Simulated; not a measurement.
# S4Au2Yb2, PBE: a self-consistent calculation at fixed positions

Program: an electronic-structure code (development build), plane waves with its own PAW datasets. The cell is a known structure type with other elements put in, at an estimated volume. It was generated, and needn't be a real material.

## Input

Lengths are in Å, energies in eV and positions fractional. Keys for the starting density, mixing and convergence are left out.

```yaml
crystal:
  lattice:
    - [1.648016, 2.854446, 0.0]
    - [-1.648016, 2.854446, 0.0]
    - [0.0, 0.0, 15.390769]
  atoms:
    - { symbol: S, position: [0.0, 0.0, 0.156] }
    - { symbol: S, position: [0.0, 0.0, 0.656] }
    - { symbol: S, position: [0.0, 0.0, 0.344] }
    - { symbol: S, position: [0.0, 0.0, 0.844] }
    - { symbol: Au, position: [0.0, 0.0, 0.5] }
    - { symbol: Au, position: [0.0, 0.0, 0.0] }
    - { symbol: Yb, position: [0.3333, 0.3334, 0.25] }
    - { symbol: Yb, position: [0.6666, 0.6667, 0.75] }
kpoints:
  mp_grid: { grid: [6, 6, 2], shift: [0.0, 0.0, 0.0] }
magnetization:
  spin_polarized: false
scf:
  occupations: { method: gaussian, width: 0.0781 }
  lower_state_search: "off"
hamiltonian:
  pseudopotentials: { kind: paw }
  xc: pbe
basis:
  ecutwfc: 420
```

## Result

- Free energy: -57498.7147 eV per cell, -7187.3393 eV per atom (its zero depends on the PAW datasets)
- Energy extrapolated to zero smearing: -57498.7007 eV per cell
- Valence electrons: 110
- k-points at the start of the run: 26
- Spin: not polarised

Electrons near each atom are the smooth valence density's integral over a sphere (radii in Å: S 1.32, Au 1.40, Yb 1.40). The spheres may overlap, only waves up to 11 Å⁻¹ are summed, and the values aren't ionic charges.

| Atom | Electrons |
|---|---|
| S 1 | 5.72 |
| S 2 | 5.72 |
| S 3 | 5.72 |
| S 4 | 5.72 |
| Au 5 | 17.75 |
| Au 6 | 17.75 |
| Yb 7 | 22.91 |
| Yb 8 | 22.91 |

Long-wave Fourier components of the smooth valence density, as its integral over the cell times exp(-iG·r), in electrons:

| h k l | d, Å | Re | Im |
|---|---|---|---|
| 0 0 2 | 7.695 | -17.7 | 0.00 |
| 0 0 4 | 3.848 | 54.8 | 0.00 |
| 0 1 0 | 2.854 | 16.0 | 0.01 |
| 1 0 0 | 2.854 | 16.0 | -0.01 |
| 1 1 0 | 2.854 | 16.0 | 0.00 |
| 0 1 1 | 2.807 | -27.3 | 0.01 |
| 0 1 -1 | 2.807 | 27.3 | -0.01 |
| 1 0 1 | 2.807 | -27.3 | -0.01 |
| 1 0 -1 | 2.807 | 27.3 | 0.01 |
| 1 1 1 | 2.807 | 27.3 | 0.00 |
| 1 1 -1 | 2.807 | -27.3 | 0.00 |
| 0 1 2 | 2.676 | 32.8 | 0.00 |
| 0 1 -2 | 2.676 | 32.8 | 0.00 |
| 1 0 2 | 2.676 | 32.8 | 0.00 |

This state isn't known to be the ground state.
